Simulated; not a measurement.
# TbGa2Si2, PBE: a self-consistent calculation at fixed positions

Program: an electronic-structure code (development build), plane waves with its own PAW datasets. The cell is a known structure type with other elements put in, then strained and with its atoms displaced. It was generated, and needn't be a real material.

## Input

Lengths are in Å, energies in eV and positions fractional. Keys for the starting density, mixing and convergence are left out.

```yaml
crystal:
  lattice:
    - [0.015311, 4.181195, 0.006423]
    - [4.025195, 0.015311, -0.069514]
    - [2.113157, 2.089668, -5.514852]
  atoms:
    - { symbol: Tb, position: [0.015889, 0.00946, 0.99215] }
    - { symbol: Ga, position: [0.741839, 0.280481, 0.494987] }
    - { symbol: Ga, position: [0.218583, 0.768474, 0.48707] }
    - { symbol: Si, position: [0.371949, 0.347711, 0.245308] }
    - { symbol: Si, position: [0.621563, 0.648475, 0.716967] }
kpoints:
  mp_grid: { grid: [5, 5, 4], shift: [0.0, 0.0, 0.5] }
magnetization:
  spin_polarized: false
scf:
  occupations: { method: gaussian, width: 0.1251 }
  lower_state_search: "off"
hamiltonian:
  pseudopotentials: { kind: paw }
  xc: pbe
basis:
  ecutwfc: 420
```

## Result

- Free energy: -18776.4557 eV per cell, -3755.2911 eV per atom (its zero depends on the PAW datasets)
- Energy extrapolated to zero smearing: -18776.3169 eV per cell
- Valence electrons: 53
- k-points at the start of the run: 50
- Spin: not polarised

Electrons near each atom are the smooth valence density's integral over a sphere (radii in Å: Tb 1.40, Ga 1.40, Si 1.40). The spheres may overlap, only waves up to 11 Å⁻¹ are summed, and the values aren't ionic charges.

| Atom | Electrons |
|---|---|
| Tb 1 | 16.85 |
| Ga 2 | 12.37 |
| Ga 3 | 12.40 |
| Si 4 | 3.53 |
| Si 5 | 3.56 |

Long-wave Fourier components of the smooth valence density, as its integral over the cell times exp(-iG·r), in electrons:

| h k l | d, Å | Re | Im |
|---|---|---|---|
| 0 0 1 | 5.481 | -7.38 | -0.57 |
| 1 0 0 | 3.911 | 12.5 | -1.27 |
| 1 0 1 | 3.902 | 9.36 | -1.43 |
| 0 1 1 | 3.820 | 12.1 | -0.65 |
| 0 1 0 | 3.736 | 10.6 | -0.72 |
| 1 1 1 | 2.910 | -4.47 | -1.42 |
| 1 -1 0 | 2.888 | -3.93 | -5.38 |
| 1 0 -1 | 2.756 | 11.3 | -1.82 |
| 0 1 2 | 2.752 | 10.6 | 0.81 |
| 1 0 2 | 2.747 | 14.3 | 0.82 |
| 0 0 2 | 2.740 | 26.3 | 2.60 |
| 0 1 -1 | 2.660 | 12.0 | -1.31 |
| 1 1 2 | 2.595 | 26.7 | 0.72 |
| 1 -1 -1 | 2.584 | 26.5 | 2.76 |

This state isn't known to be the ground state.
